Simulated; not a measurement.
# Na2O8V2Ca2, PBE: a self-consistent calculation at fixed positions

Program: an electronic-structure code (development build), plane waves with its own PAW datasets. The cell is strained, with displaced atoms. It was generated, and needn't be a real material.

## Input

Lengths are in Å, energies in eV and positions fractional. Keys for the starting density, mixing and convergence are left out.

```yaml
crystal:
  lattice:
    - [2.93796067, 4.6019526, 0.05375422]
    - [2.92508109, -4.59379762, -0.02785117]
    - [-0.03149032, -0.06281543, -7.17129977]
  atoms:
    - { symbol: Na, position: [0.53455243, 0.49888024, 0.00145607] }
    - { symbol: Na, position: [0.49646854, 0.49859361, 0.51239259] }
    - { symbol: O, position: [0.26488696, 0.75133497, 0.42234591] }
    - { symbol: O, position: [0.75920001, 0.25090013, 0.93382958] }
    - { symbol: O, position: [0.73368338, 0.2489584, 0.55484503] }
    - { symbol: O, position: [0.27045617, 0.75409464, 0.05944939] }
    - { symbol: O, position: [0.72239167, 0.83077612, 0.74356948] }
    - { symbol: O, position: [0.27686467, 0.17634682, 0.23389927] }
    - { symbol: O, position: [0.8214251, 0.7044083, 0.24202109] }
    - { symbol: O, position: [0.17082722, 0.2836904, 0.74756762] }
    - { symbol: V, position: [0.82874935, 0.15700268, 0.75044637] }
    - { symbol: V, position: [0.15889851, 0.85533441, 0.24873854] }
    - { symbol: Ca, position: [0.16290125, 0.80583162, 0.76257908] }
    - { symbol: Ca, position: [0.84036322, 0.14869356, 0.26521942] }
kpoints:
  mp_grid: { grid: [4, 4, 3], shift: [0.0, 0.5, 0.0] }
magnetization:
  spin_polarized: false
scf:
  occupations: { method: fermi_dirac }
  lower_state_search: "off"
hamiltonian:
  pseudopotentials: { kind: paw }
  xc: pbe
basis:
  ecutwfc: 420
```

## Result

- Free energy: -16983.9261 eV per cell, -1213.1376 eV per atom (its zero depends on the PAW datasets)
- Energy extrapolated to zero smearing: -16983.9261 eV per cell
- Valence electrons: 112
- k-points at the start of the run: 24
- Spin: not polarised

Electrons near each atom are the smooth valence density's integral over a sphere (radii in Å: Na 1.40, O 0.95, V 1.40, Ca 1.40). The spheres may overlap, only waves up to 11 Å⁻¹ are summed, and the values aren't ionic charges.

| Atom | Electrons |
|---|---|
| Na 1 | 8.43 |
| Na 2 | 8.42 |
| O 3 | 5.87 |
| O 4 | 5.94 |
| O 5 | 5.82 |
| O 6 | 5.75 |
| O 7 | 5.82 |
| O 8 | 5.85 |
| O 9 | 5.77 |
| O 10 | 5.73 |
| V 11 | 16.52 |
| V 12 | 16.36 |
| Ca 13 | 8.40 |
| Ca 14 | 8.47 |

Long-wave Fourier components of the smooth valence density, as its integral over the cell times exp(-iG·r), in electrons:

| h k l | d, Å | Re | Im |
|---|---|---|---|
| 0 0 1 | 7.170 | 0.70 | 0.07 |
| 1 0 0 | 4.949 | 5.02 | 1.96 |
| 0 1 0 | 4.937 | 6.40 | 0.22 |
| 1 -1 0 | 4.597 | -5.15 | -0.19 |
| 1 0 -1 | 4.106 | 15.1 | 0.49 |
| 0 1 1 | 4.071 | 13.1 | -1.09 |
| 0 1 -1 | 4.063 | -13.2 | 3.54 |
| 1 0 1 | 4.042 | -13.5 | -0.82 |
| 1 -1 -1 | 3.901 | 18.7 | -0.42 |
| 1 -1 1 | 3.840 | -18.6 | -4.76 |
| 0 0 2 | 3.585 | -22.8 | 0.03 |
| 1 1 0 | 2.931 | 40.7 | -1.02 |
| 1 0 -2 | 2.927 | -30.1 | -0.99 |
| 0 1 2 | 2.904 | -29.6 | 0.42 |

This state isn't known to be the ground state.
